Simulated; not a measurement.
# O, BLYP: a self-consistent calculation at fixed positions

Program: an electronic-structure code (development build), plane waves with its own PAW datasets. The system is an isolated atom, molecule or cluster in a periodic box.

## Input

Lengths are in Å, energies in eV and positions fractional. Keys for the starting density, mixing and convergence are left out.

```yaml
crystal:
  lattice:
    - [10.191485, 0.0, 0.0]
    - [0.0, 10.473649, 0.0]
    - [0.0, 0.0, 9.71328]
  atoms:
    - { symbol: O, position: [0.5, 0.5, 0.5], spin: 2.0 }
kpoints:
  mp_grid: { grid: [1, 1, 1], shift: [0.0, 0.0, 0.0] }
magnetization:
  spin_polarized: true
scf:
  occupations: { method: fermi_dirac }
hamiltonian:
  pseudopotentials: { kind: paw }
  xc: blyp
basis:
  ecutwfc: 420
```

## Result

- Free energy: -563.9087 eV per cell, -563.9087 eV per atom (its zero depends on the PAW datasets)
- Energy extrapolated to zero smearing: -563.9001 eV per cell
- Valence electrons: 6
- k-points at the start of the run: 1 (the crystal's symmetry wasn't imposed)
- Spin: collinear
- Total spin moment of the cell: about 2.0 μB

Electrons near each atom are the smooth valence density's integral over a sphere (radii in Å: O 0.95). The spheres may overlap, only waves up to 11 Å⁻¹ are summed, and the values aren't ionic charges. The spin moments are the program's own, from other spheres that don't overlap.

| Atom | Electrons | Spin moment, μB |
|---|---|---|
| O 1 | 5.01 | 2.00 |

Long-wave Fourier components of the smooth valence density, as its integral over the cell times exp(-iG·r), in electrons:

| h k l | d, Å | Re | Im |
|---|---|---|---|
| 0 1 0 | 10.474 | -5.79 | 0.00 |
| 1 0 0 | 10.191 | -5.81 | 0.00 |
| 0 0 1 | 9.713 | -5.79 | 0.00 |
| 1 1 0 | 7.304 | 5.58 | 0.00 |
| 1 -1 0 | 7.304 | 5.64 | 0.00 |
| 0 1 1 | 7.122 | 5.62 | 0.00 |
| 0 1 -1 | 7.122 | 5.56 | 0.00 |
| 1 0 1 | 7.031 | 5.62 | 0.00 |
| 1 0 -1 | 7.031 | 5.60 | 0.00 |
| 1 1 1 | 5.838 | -5.43 | 0.00 |
| 1 1 -1 | 5.838 | -5.35 | 0.00 |
| 1 -1 1 | 5.838 | -5.43 | 0.00 |
| 1 -1 -1 | 5.838 | -5.46 | 0.00 |
| 0 2 0 | 5.237 | 5.23 | 0.00 |

This state isn't known to be the ground state.
